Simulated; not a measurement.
# LaVNi2F11, a composed functional: a self-consistent calculation at fixed positions

Program: an electronic-structure code (development build), plane waves with its own PAW datasets. The cell is a known structure type with other elements put in, at an estimated volume. It was generated, and needn't be a real material.

## Input

Lengths are in Å, energies in eV and positions fractional. Keys for the starting density, mixing and convergence are left out.

```yaml
crystal:
  lattice:
    - [4.55411434, 3.37837121, 0.0]
    - [4.55411434, -3.37837121, 0.0]
    - [3.43786472, 0.0, -6.99281945]
  atoms:
    - { symbol: La, position: [0.0, 0.0, 0.0] }
    - { symbol: V, position: [0.0, 0.0, 0.5] }
    - { symbol: Ni, position: [0.50534, 0.50534, 0.76385] }
    - { symbol: Ni, position: [0.49466, 0.49466, 0.23615] }
    - { symbol: F, position: [0.5, 0.5, 0.5] }
    - { symbol: F, position: [0.3293, 0.6707, 0.0] }
    - { symbol: F, position: [0.6707, 0.3293, 0.0] }
    - { symbol: F, position: [0.2472, 0.2472, 0.3502] }
    - { symbol: F, position: [0.7528, 0.7528, 0.6498] }
    - { symbol: F, position: [0.267, 0.267, 0.8911] }
    - { symbol: F, position: [0.733, 0.733, 0.1089] }
    - { symbol: F, position: [0.222, 0.8098, 0.6862] }
    - { symbol: F, position: [0.1902, 0.778, 0.3138] }
    - { symbol: F, position: [0.778, 0.1902, 0.3138] }
    - { symbol: F, position: [0.8098, 0.222, 0.6862] }
kpoints:
  mp_grid: { grid: [4, 4, 3], shift: [0.0, 0.0, 0.0] }
magnetization:
  spin_polarized: false
scf:
  occupations: { method: fermi_dirac }
  lower_state_search: "off"
hamiltonian:
  pseudopotentials: { kind: paw }
  xc: { exchange: r2scan, correlation: pbe }
basis:
  ecutwfc: 500
```

## Result

- Free energy: -29784.2998 eV per cell, -1985.6200 eV per atom (its zero depends on the PAW datasets)
- Energy extrapolated to zero smearing: -29784.0481 eV per cell
- Valence electrons: 137
- k-points at the start of the run: 17
- Spin: not polarised

Electrons near each atom are the smooth valence density's integral over a sphere (radii in Å: La 1.40, V 1.40, Ni 1.38, F 0.96). The spheres may overlap, only waves up to 11 Å⁻¹ are summed, and the values aren't ionic charges.

| Atom | Electrons |
|---|---|
| La 1 | 8.25 |
| V 2 | 11.93 |
| Ni 3 | 17.36 |
| Ni 4 | 17.36 |
| F 5 | 6.68 |
| F 6 | 6.80 |
| F 7 | 6.80 |
| F 8 | 6.70 |
| F 9 | 6.70 |
| F 10 | 6.77 |
| F 11 | 6.77 |
| F 12 | 6.72 |
| F 13 | 6.72 |
| F 14 | 6.72 |
| F 15 | 6.72 |

Long-wave Fourier components of the smooth valence density, as its integral over the cell times exp(-iG·r), in electrons:

| h k l | d, Å | Re | Im |
|---|---|---|---|
| 0 0 1 | 6.993 | -1.17 | 0.00 |
| 0 1 0 | 5.208 | -20.9 | 0.00 |
| 1 0 0 | 5.208 | -20.9 | 0.00 |
| 0 1 1 | 4.886 | -12.3 | 0.00 |
| 1 0 1 | 4.886 | -12.3 | 0.00 |
| 1 1 1 | 4.497 | -1.71 | 0.00 |
| 1 1 0 | 4.087 | 63.7 | 0.00 |
| 0 1 -1 | 3.707 | -7.14 | 0.00 |
| 1 0 -1 | 3.707 | -7.14 | 0.00 |
| 1 1 2 | 3.537 | -16.1 | 0.00 |
| 0 0 2 | 3.496 | -13.8 | 0.00 |
| 1 -1 0 | 3.378 | 44.3 | 0.00 |
| 0 1 2 | 3.375 | 46.6 | 0.00 |
| 1 0 2 | 3.375 | 46.6 | 0.00 |

This state isn't known to be the ground state.
